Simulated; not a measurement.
# Al2Ag2Te4, PBE: a self-consistent calculation at fixed positions

Program: an electronic-structure code (development build), plane waves with its own PAW datasets. The cell is strained, with displaced atoms. It was generated, and needn't be a real material. It carries a charge of -1 e.

## Input

Lengths are in Å, energies in eV and positions fractional. Keys for the starting density, mixing and convergence are left out.

```yaml
crystal:
  lattice:
    - [0.210371, 6.50677, -0.102929]
    - [6.369998, 0.210371, -0.032706]
    - [3.320911, 3.455271, -6.206216]
  atoms:
    - { symbol: Al, position: [0.493475, 0.499697, 0.005144], spin: 0.125 }
    - { symbol: Al, position: [0.241889, 0.752636, 0.499153], spin: 0.125 }
    - { symbol: Ag, position: [0.998377, 0.999376, 0.995826], spin: 0.125 }
    - { symbol: Ag, position: [0.74841, 0.255336, 0.499457], spin: 0.125 }
    - { symbol: Te, position: [0.370746, 0.376208, 0.751583], spin: 0.125 }
    - { symbol: Te, position: [0.604922, 0.12916, 0.256109], spin: 0.125 }
    - { symbol: Te, position: [0.872883, 0.860432, 0.754815], spin: 0.125 }
    - { symbol: Te, position: [0.130735, 0.630426, 0.249747], spin: 0.125 }
kpoints:
  mp_grid: { grid: [3, 3, 3], shift: [0.0, 0.0, 0.5] }
magnetization:
  spin_polarized: true
scf:
  occupations: { method: fermi_dirac, width: 0.0286 }
hamiltonian:
  pseudopotentials: { kind: paw }
  xc: pbe
basis:
  ecutwfc: 420
total_charge: -1.0
```

## Result

- Free energy: -44170.1349 eV per cell, -5521.2669 eV per atom (its zero depends on the PAW datasets)
- Energy extrapolated to zero smearing: -44170.1311 eV per cell
- Valence electrons: 109
- k-points at the start of the run: 14
- Spin: collinear, with every site's spin moment under 0.01 μB

Electrons near each atom are the smooth valence density's integral over a sphere (radii in Å: Al 1.40, Ag 1.40, Te 1.40). The spheres may overlap, only waves up to 11 Å⁻¹ are summed, and the values aren't ionic charges.

| Atom | Electrons |
|---|---|
| Al 1 | 2.03 |
| Al 2 | 2.02 |
| Ag 3 | 18.11 |
| Ag 4 | 18.12 |
| Te 5 | 14.21 |
| Te 6 | 14.22 |
| Te 7 | 14.24 |
| Te 8 | 14.24 |

Long-wave Fourier components of the smooth valence density, as the integral over the cell of the density times exp(-iG·r), in electrons:

| h k l | d, Å | Re | Im |
|---|---|---|---|
| 0 0 1 | 6.136 | 0.04 | 0.33 |
| 1 0 1 | 5.815 | 14.2 | -12.9 |
| 1 0 0 | 5.668 | 13.5 | 13.3 |
| 0 1 1 | 5.667 | 14.4 | 15.0 |
| 0 1 0 | 5.627 | 13.5 | -13.9 |
| 1 1 1 | 4.699 | -0.02 | -0.21 |
| 1 -1 0 | 4.403 | 0.12 | -2.97 |
| 1 1 2 | 3.784 | 31.0 | -44.0 |
| 1 1 0 | 3.680 | 28.8 | 43.8 |
| 1 -1 1 | 3.603 | 29.7 | 44.4 |
| 1 -1 -1 | 3.552 | 31.7 | -42.3 |
| 1 0 2 | 3.511 | 13.2 | 15.1 |
| 0 1 2 | 3.454 | 13.7 | -12.3 |
| 0 1 -1 | 3.427 | 14.0 | 14.0 |

This state isn't known to be the ground state.
